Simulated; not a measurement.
# Lu2Se2, a composed functional: a self-consistent calculation at fixed positions

Program: an electronic-structure code (development build), plane waves with its own PAW datasets. The cell is a crystal's, with a point defect. It was generated, and needn't be a real material.

## Input

Lengths are in Å, energies in eV and positions fractional. Keys for the starting density, mixing and convergence are left out.

```yaml
crystal:
  lattice:
    - [-5.972252, 3.083536, 3.062911]
    - [2.852033, -0.100555, 2.89528]
    - [2.859868, 2.93941, -0.10839]
  atoms:
    - { symbol: Lu, position: [0.992024, 0.981249, 0.021232] }
    - { symbol: Se, position: [0.505338, 0.499722, 0.511481] }
    - { symbol: Lu, position: [0.244536, 0.764463, 0.73184] }
    - { symbol: Se, position: [0.733951, 0.253224, 0.23494] }
kpoints:
  mp_grid: { grid: [3, 5, 5], shift: [0.0, 0.5, 0.5] }
magnetization:
  spin_polarized: false
scf:
  occupations: { method: fermi_dirac }
  lower_state_search: "off"
hamiltonian:
  pseudopotentials: { kind: paw }
  xc: { exchange: r2scan, correlation: pbe }
basis:
  ecutwfc: 500
```

## Result

- Free energy: -40438.1325 eV per cell, -10109.5331 eV per atom (its zero depends on the PAW datasets)
- Energy extrapolated to zero smearing: -40438.0449 eV per cell
- Valence electrons: 82
- k-points at the start of the run: 38
- Spin: not polarised

Electrons near each atom are the smooth valence density's integral over a sphere (radii in Å: Lu 1.40, Se 1.40). The spheres may overlap, only waves up to 11 Å⁻¹ are summed, and the values aren't ionic charges.

| Atom | Electrons |
|---|---|
| Lu 1 | 22.88 |
| Se 2 | 14.93 |
| Lu 3 | 22.87 |
| Se 4 | 14.94 |

Long-wave Fourier components of the smooth valence density, as its integral over the cell times exp(-iG·r), in electrons:

| h k l | d, Å | Re | Im |
|---|---|---|---|
| 1 0 0 | 6.979 | 7.38 | -6.52 |
| 0 0 1 | 3.603 | 5.53 | 4.97 |
| 0 1 0 | 3.563 | 8.00 | 8.77 |
| 2 0 0 | 3.490 | 0.15 | -2.35 |
| 1 0 -1 | 3.454 | -0.26 | 5.28 |
| 1 -1 -1 | 3.441 | 6.64 | 7.33 |
| 1 -1 0 | 3.440 | 0.19 | -5.41 |
| 0 1 1 | 3.288 | 0.01 | -2.37 |
| 1 0 1 | 2.998 | 55.5 | 2.07 |
| 1 1 0 | 2.961 | 55.2 | 2.40 |
| 2 -1 -1 | 2.917 | 54.7 | 4.09 |
| 2 -1 0 | 2.760 | 5.62 | 6.36 |
| 2 0 -1 | 2.756 | 7.30 | 9.66 |
| 1 1 1 | 2.658 | 6.73 | 7.56 |

This state isn't known to be the ground state.
